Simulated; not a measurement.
# BaTi2C2O8, RPBE: a self-consistent calculation at fixed positions

Program: an electronic-structure code (development build), plane waves with its own PAW datasets. The cell is a known structure type with other elements put in, at an estimated volume. It was generated, and needn't be a real material.

## Input

Lengths are in Å, energies in eV and positions fractional. Keys for the starting density, mixing and convergence are left out.

```yaml
crystal:
  lattice:
    - [4.72330426, 0.0, 0.0]
    - [-2.36165213, 4.09050203, 0.0]
    - [-2.36165213, 1.36349767, 7.52799713]
  atoms:
    - { symbol: Ba, position: [0.0, 0.0, 0.0] }
    - { symbol: Ti, position: [0.17021, 0.82979, 0.51063] }
    - { symbol: Ti, position: [0.82979, 0.17021, 0.48937] }
    - { symbol: C, position: [0.57459, 0.42541, 0.72387] }
    - { symbol: C, position: [0.42541, 0.57459, 0.27613] }
    - { symbol: O, position: [0.63963, 0.36037, 0.91899] }
    - { symbol: O, position: [0.36037, 0.63963, 0.08101] }
    - { symbol: O, position: [0.56509, 0.15041, 0.65877] }
    - { symbol: O, position: [0.84959, 0.75591, 0.65877] }
    - { symbol: O, position: [0.24409, 0.43491, 0.65877] }
    - { symbol: O, position: [0.43491, 0.84959, 0.34123] }
    - { symbol: O, position: [0.15041, 0.24409, 0.34123] }
    - { symbol: O, position: [0.75591, 0.56509, 0.34123] }
kpoints:
  mp_grid: { grid: [5, 5, 3], shift: [0.0, 0.0, 0.0] }
magnetization:
  spin_polarized: false
scf:
  occupations: { method: fermi_dirac }
  lower_state_search: "off"
hamiltonian:
  pseudopotentials: { kind: paw }
  xc: rpbe
basis:
  ecutwfc: 420
```

## Result

- Free energy: -16030.6561 eV per cell, -1233.1274 eV per atom (its zero depends on the PAW datasets)
- Energy extrapolated to zero smearing: -16030.5812 eV per cell
- Valence electrons: 90
- k-points at the start of the run: 38
- Spin: not polarised

Electrons near each atom are the smooth valence density's integral over a sphere (radii in Å: Ba 1.40, Ti 1.40, C 1.06, O 0.95). The spheres may overlap, only waves up to 11 Å⁻¹ are summed, and the values aren't ionic charges.

| Atom | Electrons |
|---|---|
| Ba 1 | 7.37 |
| Ti 2 | 11.63 |
| Ti 3 | 11.63 |
| C 4 | 4.51 |
| C 5 | 4.51 |
| O 6 | 5.74 |
| O 7 | 5.74 |
| O 8 | 5.81 |
| O 9 | 5.81 |
| O 10 | 5.81 |
| O 11 | 5.81 |
| O 12 | 5.81 |
| O 13 | 5.81 |

Long-wave Fourier components of the smooth valence density, as its integral over the cell times exp(-iG·r), in electrons:

| h k l | d, Å | Re | Im |
|---|---|---|---|
| 0 0 1 | 7.528 | -23.0 | 0.00 |
| 0 1 0 | 4.025 | -0.60 | 0.00 |
| 1 0 0 | 4.025 | -0.60 | 0.00 |
| 1 -1 -1 | 4.025 | -0.60 | 0.00 |
| 1 0 -1 | 3.846 | 0.27 | 0.00 |
| 1 -1 0 | 3.846 | 0.28 | 0.00 |
| 0 1 1 | 3.846 | 0.27 | 0.00 |
| 0 0 2 | 3.764 | 10.1 | 0.00 |
| 0 1 -1 | 3.312 | -12.9 | 0.00 |
| 1 0 1 | 3.312 | -12.9 | 0.00 |
| 1 -1 -2 | 3.312 | -12.9 | 0.00 |
| 1 0 -2 | 3.032 | 17.2 | 0.00 |
| 1 -1 1 | 3.032 | 17.2 | 0.00 |
| 0 1 2 | 3.032 | 17.2 | 0.00 |

This state isn't known to be the ground state.
